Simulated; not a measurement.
# SnVFe2, r2SCAN: a self-consistent calculation at fixed positions

Program: an electronic-structure code (development build), plane waves with its own PAW datasets. The cell is disordered. It was generated, and needn't be a real material.

## Input

Lengths are in Å, energies in eV and positions fractional. Keys for the starting density, mixing and convergence are left out.

```yaml
crystal:
  lattice:
    - [3.622134, -0.27847, -0.032192]
    - [0.221057, 3.431343, 0.201976]
    - [0.293393, -0.542039, 4.482669]
  atoms:
    - { symbol: Sn, position: [0.619709, 0.020292, 0.531733] }
    - { symbol: V, position: [0.148657, 0.868361, 0.15157] }
    - { symbol: Fe, position: [0.697268, 0.35145, 0.007877] }
    - { symbol: Fe, position: [0.119311, 0.477296, 0.600361] }
kpoints:
  mp_grid: { grid: [5, 5, 4], shift: [0.5, 0.0, 0.5] }
magnetization:
  spin_polarized: false
scf:
  occupations: { method: fermi_dirac, width: 0.113 }
  lower_state_search: "off"
hamiltonian:
  pseudopotentials: { kind: paw }
  xc: r2scan
basis:
  ecutwfc: 500
```

## Result

- Free energy: -17923.5330 eV per cell, -4480.8832 eV per atom (its zero depends on the PAW datasets)
- Energy extrapolated to zero smearing: -17923.4064 eV per cell
- Valence electrons: 59
- k-points at the start of the run: 50
- Spin: not polarised

Electrons near each atom are the smooth valence density's integral over a sphere (radii in Å: Sn 1.40, V 1.40, Fe 1.40). The spheres may overlap, only waves up to 11 Å⁻¹ are summed, and the values aren't ionic charges.

| Atom | Electrons |
|---|---|
| Sn 1 | 12.86 |
| V 2 | 12.36 |
| Fe 3 | 15.95 |
| Fe 4 | 16.12 |

Long-wave Fourier components of the smooth valence density, as the integral over the cell of the density times exp(-iG·r), in electrons:

| h k l | d, Å | Re | Im |
|---|---|---|---|
| 0 0 1 | 4.508 | -1.84 | 0.97 |
| 1 0 0 | 3.625 | 3.90 | 2.20 |
| 0 1 0 | 3.439 | -4.36 | -6.16 |
| 1 0 1 | 2.918 | -3.22 | 7.74 |
| 0 1 -1 | 2.812 | -7.58 | 5.71 |
| 1 0 -1 | 2.740 | -0.64 | 7.65 |
| 0 1 1 | 2.663 | 3.27 | -11.9 |
| 1 -1 0 | 2.506 | -19.1 | -3.42 |
| 1 1 0 | 2.483 | 4.03 | 7.24 |
| 1 -1 1 | 2.275 | -7.02 | -24.1 |
| 0 0 2 | 2.254 | 15.6 | -18.3 |
| 1 1 1 | 2.178 | 17.2 | -22.2 |
| 1 1 -1 | 2.172 | 26.4 | -1.09 |
| 1 -1 -1 | 2.115 | 13.2 | -16.4 |

This state isn't known to be the ground state. Spin polarisation was switched off, and a magnetic state may lie much lower.
